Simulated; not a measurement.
# FW5, PBE: a self-consistent calculation at fixed positions

Program: an electronic-structure code (development build), plane waves with its own PAW datasets. The cell is a known structure type with other elements put in, then strained and with its atoms displaced. It was generated, and needn't be a real material.

## Input

Lengths are in Å, energies in eV and positions fractional. Keys for the starting density, mixing and convergence are left out.

```yaml
crystal:
  lattice:
    - [-0.054578, -0.099096, 4.583646]
    - [3.387439, -3.552133, 2.32428]
    - [3.351426, 3.461542, -2.403864]
  atoms:
    - { symbol: F, position: [0.992063, 0.004688, 0.9856] }
    - { symbol: W, position: [0.092147, 0.177743, 0.385619] }
    - { symbol: W, position: [0.296346, 0.615332, 0.179446] }
    - { symbol: W, position: [0.889378, 0.820078, 0.588418] }
    - { symbol: W, position: [0.707355, 0.400057, 0.825016] }
    - { symbol: W, position: [0.499942, 0.993542, 0.008235] }
kpoints:
  mp_grid: { grid: [5, 4, 4], shift: [0.5, 0.5, 0.5] }
magnetization:
  spin_polarized: false
scf:
  occupations: { method: fermi_dirac, width: 0.1142 }
  lower_state_search: "off"
hamiltonian:
  pseudopotentials: { kind: paw }
  xc: pbe
basis:
  ecutwfc: 420
```

## Result

- Free energy: -52722.1602 eV per cell, -8787.0267 eV per atom (its zero depends on the PAW datasets)
- Energy extrapolated to zero smearing: -52722.0217 eV per cell
- Valence electrons: 77
- k-points at the start of the run: 40
- Spin: not polarised

Electrons near each atom are the smooth valence density's integral over a sphere (radii in Å: F 0.96, W 1.40). The spheres may overlap, only waves up to 11 Å⁻¹ are summed, and the values aren't ionic charges.

| Atom | Electrons |
|---|---|
| F 1 | 6.90 |
| W 2 | 12.20 |
| W 3 | 12.16 |
| W 4 | 12.18 |
| W 5 | 12.15 |
| W 6 | 12.23 |

Long-wave Fourier components of the smooth valence density, as its integral over the cell times exp(-iG·r), in electrons:

| h k l | d, Å | Re | Im |
|---|---|---|---|
| 0 1 0 | 4.890 | 9.34 | 1.14 |
| 0 0 1 | 4.758 | 8.92 | -1.55 |
| 1 1 -1 | 3.895 | 7.13 | -1.36 |
| 1 0 -1 | 3.831 | 4.63 | -0.54 |
| 1 1 0 | 3.745 | 7.87 | -1.38 |
| 1 0 0 | 3.744 | 6.01 | 1.19 |
| 0 1 -1 | 3.454 | 1.61 | 0.44 |
| 0 1 1 | 3.368 | 2.57 | -1.30 |
| 1 2 -1 | 2.605 | 3.86 | -0.83 |
| 1 1 -2 | 2.592 | -24.6 | -0.09 |
| 1 0 -2 | 2.554 | 5.69 | -0.62 |
| 1 -1 -1 | 2.548 | -24.4 | -0.36 |
| 1 2 0 | 2.541 | -23.8 | -0.07 |
| 1 -1 0 | 2.540 | 4.50 | 1.00 |

This state isn't known to be the ground state.
